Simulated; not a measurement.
# PbNiF6, r2SCAN +U with spin-orbit coupling: a self-consistent calculation at fixed positions

Program: an electronic-structure code (development build), plane waves with its own PAW datasets. The cell matches entry 1527520 of the Crystallography Open Database, at 1.036 times its volume per atom.

## Input

Lengths are in Å, energies in eV and positions fractional. Keys for the starting density, mixing and convergence are left out.

```yaml
crystal:
  lattice:
    - [2.636036, 4.565746, 0.0]
    - [-2.636036, 4.565746, 0.0]
    - [0.0, -3.043828, 4.722269]
  atoms:
    - { symbol: Pb, position: [0.5, 0.5, 0.5] }
    - { symbol: Ni, position: [0.0, 0.0, 0.0], spin: 2, spin_axis: [0.92353, 0.32041, 0.21081] }
    - { symbol: F, position: [0.239, 0.619, 0.76] }
    - { symbol: F, position: [0.902, 0.239, 0.76] }
    - { symbol: F, position: [0.619, 0.902, 0.76] }
    - { symbol: F, position: [0.761, 0.381, 0.24] }
    - { symbol: F, position: [0.098, 0.761, 0.24] }
    - { symbol: F, position: [0.381, 0.098, 0.24] }
kpoints:
  mp_grid: { grid: [4, 4, 4], shift: [0.0, 0.0, 0.0] }
magnetization:
  noncollinear: true
  spin_orbit: true
scf:
  occupations: { method: fermi_dirac }
hamiltonian:
  pseudopotentials: { kind: paw_fr }
  xc: r2scan
  hubbard:
    projectors: all-electron-ortho-atomic
    sites: [{ species: Ni, l: d, u: 3.54, j: 0.51 }]
basis:
  ecutwfc: 500
```

## Result

- Free energy: -22588.8040 eV per cell, -2823.6005 eV per atom (its zero depends on the PAW datasets)
- Energy extrapolated to zero smearing: -22588.8040 eV per cell
- Valence electrons: 74
- k-points at the start of the run: 36
- Spin: spinor wavefunctions
- Total spin moment of the cell: about (1.8, 0.6, 0.4) μB

Electrons near each atom are the smooth valence density's integral over a sphere (radii in Å: Pb 1.40, Ni 1.38, F 0.96). The spheres may overlap, only waves up to 11 Å⁻¹ are summed, and the values aren't ionic charges. The spin moments are the program's own, under a smooth weight round each atom that overlaps its neighbours', so an atom can show some of a neighbour's spin and they needn't add up to the total.

| Atom | Electrons | Spin moment (x, y, z), μB |
|---|---|---|
| Pb 1 | 11.93 | 0.01, 0.01, 0.00 |
| Ni 2 | 17.57 | 1.63, 0.56, 0.37 |
| F 3 | 6.71 | 0.08, 0.03, 0.02 |
| F 4 | 6.71 | 0.08, 0.03, 0.02 |
| F 5 | 6.71 | 0.08, 0.03, 0.02 |
| F 6 | 6.71 | 0.08, 0.03, 0.02 |
| F 7 | 6.71 | 0.08, 0.03, 0.02 |
| F 8 | 6.71 | 0.08, 0.03, 0.02 |

Eigenvalues of the Hubbard occupation matrices (spin and orbital together):

- Ni 2 3d: 0.09 0.09 0.99 0.99 0.99 0.99 1.00 1.00 1.00 1.00

Long-wave Fourier components of the smooth valence density, as its integral over the cell times exp(-iG·r), in electrons:

| h k l | d, Å | Re | Im |
|---|---|---|---|
| 0 0 1 | 4.722 | 7.79 | 0.00 |
| 0 1 0 | 4.346 | 7.42 | 0.00 |
| 1 0 0 | 4.346 | 7.42 | 0.00 |
| 1 1 -1 | 4.346 | 7.42 | 0.00 |
| 1 1 0 | 3.838 | 26.8 | 0.00 |
| 0 1 -1 | 3.838 | 26.8 | 0.00 |
| 1 0 -1 | 3.838 | 26.8 | 0.00 |
| 0 1 1 | 2.799 | 17.1 | 0.00 |
| 1 0 1 | 2.799 | 17.1 | 0.00 |
| 1 1 -2 | 2.798 | 17.1 | 0.00 |
| 1 -1 0 | 2.636 | 4.30 | 0.00 |
| 1 2 -1 | 2.636 | 4.30 | 0.00 |
| 2 1 -1 | 2.636 | 4.30 | 0.00 |
| 1 1 1 | 2.408 | 5.00 | 0.00 |

This state isn't known to be the ground state.
